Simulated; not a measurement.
# HoFe5, r2SCAN: a self-consistent calculation at fixed positions

Program: an electronic-structure code (development build), plane waves with its own PAW datasets. The cell is disordered. It was generated, and needn't be a real material.

## Input

Lengths are in Å, energies in eV and positions fractional. Keys for the starting density, mixing and convergence are left out.

```yaml
crystal:
  lattice:
    - [4.986412, -0.852483, 0.165185]
    - [-0.525246, 4.708441, -0.188359]
    - [0.494359, 0.797553, 4.044088]
  atoms:
    - { symbol: Ho, position: [0.31209, 0.769242, 0.183221] }
    - { symbol: Fe, position: [0.582165, 0.116457, 0.592994] }
    - { symbol: Fe, position: [0.611581, 0.37832, 0.050436] }
    - { symbol: Fe, position: [0.910307, 0.871521, 0.834029] }
    - { symbol: Fe, position: [0.029773, 0.17105, 0.296417] }
    - { symbol: Fe, position: [0.241728, 0.357931, 0.738486] }
kpoints:
  mp_grid: { grid: [4, 4, 5], shift: [0.0, 0.5, 0.5] }
magnetization:
  spin_polarized: false
scf:
  occupations: { method: fermi_dirac }
  lower_state_search: standard
hamiltonian:
  pseudopotentials: { kind: paw }
  xc: r2scan
basis:
  ecutwfc: 500
```

## Result

- Free energy: -33748.8989 eV per cell, -5624.8165 eV per atom (its zero depends on the PAW datasets)
- Energy extrapolated to zero smearing: -33748.5627 eV per cell
- Valence electrons: 101
- k-points at the start of the run: 40
- Spin: not polarised

Electrons near each atom are the smooth valence density's integral over a sphere (radii in Å: Ho 1.40, Fe 1.40). The spheres may overlap, only waves up to 11 Å⁻¹ are summed, and the values aren't ionic charges.

| Atom | Electrons |
|---|---|
| Ho 1 | 19.15 |
| Fe 2 | 15.83 |
| Fe 3 | 15.75 |
| Fe 4 | 15.70 |
| Fe 5 | 15.89 |
| Fe 6 | 15.88 |

Long-wave Fourier components of the smooth valence density, as its integral over the cell times exp(-iG·r), in electrons:

| h k l | d, Å | Re | Im |
|---|---|---|---|
| 1 0 0 | 4.797 | -3.13 | -9.15 |
| 0 1 0 | 4.481 | 9.68 | -14.6 |
| 0 0 1 | 4.056 | 9.96 | 0.36 |
| 1 -1 0 | 3.909 | 3.99 | 4.11 |
| 1 0 1 | 3.381 | -9.48 | 1.86 |
| 0 1 1 | 3.318 | -5.33 | 13.0 |
| 1 0 -1 | 2.875 | 7.39 | 1.58 |
| 1 1 0 | 2.874 | 15.6 | 11.7 |
| 1 -1 -1 | 2.848 | 3.62 | -27.3 |
| 1 -1 1 | 2.782 | 11.9 | 4.49 |
| 0 1 -1 | 2.770 | -16.5 | 11.1 |
| 1 1 1 | 2.623 | -17.4 | -27.0 |
| 2 -1 0 | 2.440 | 46.2 | 16.8 |
| 2 0 0 | 2.399 | 2.19 | -5.90 |

This state isn't known to be the ground state.
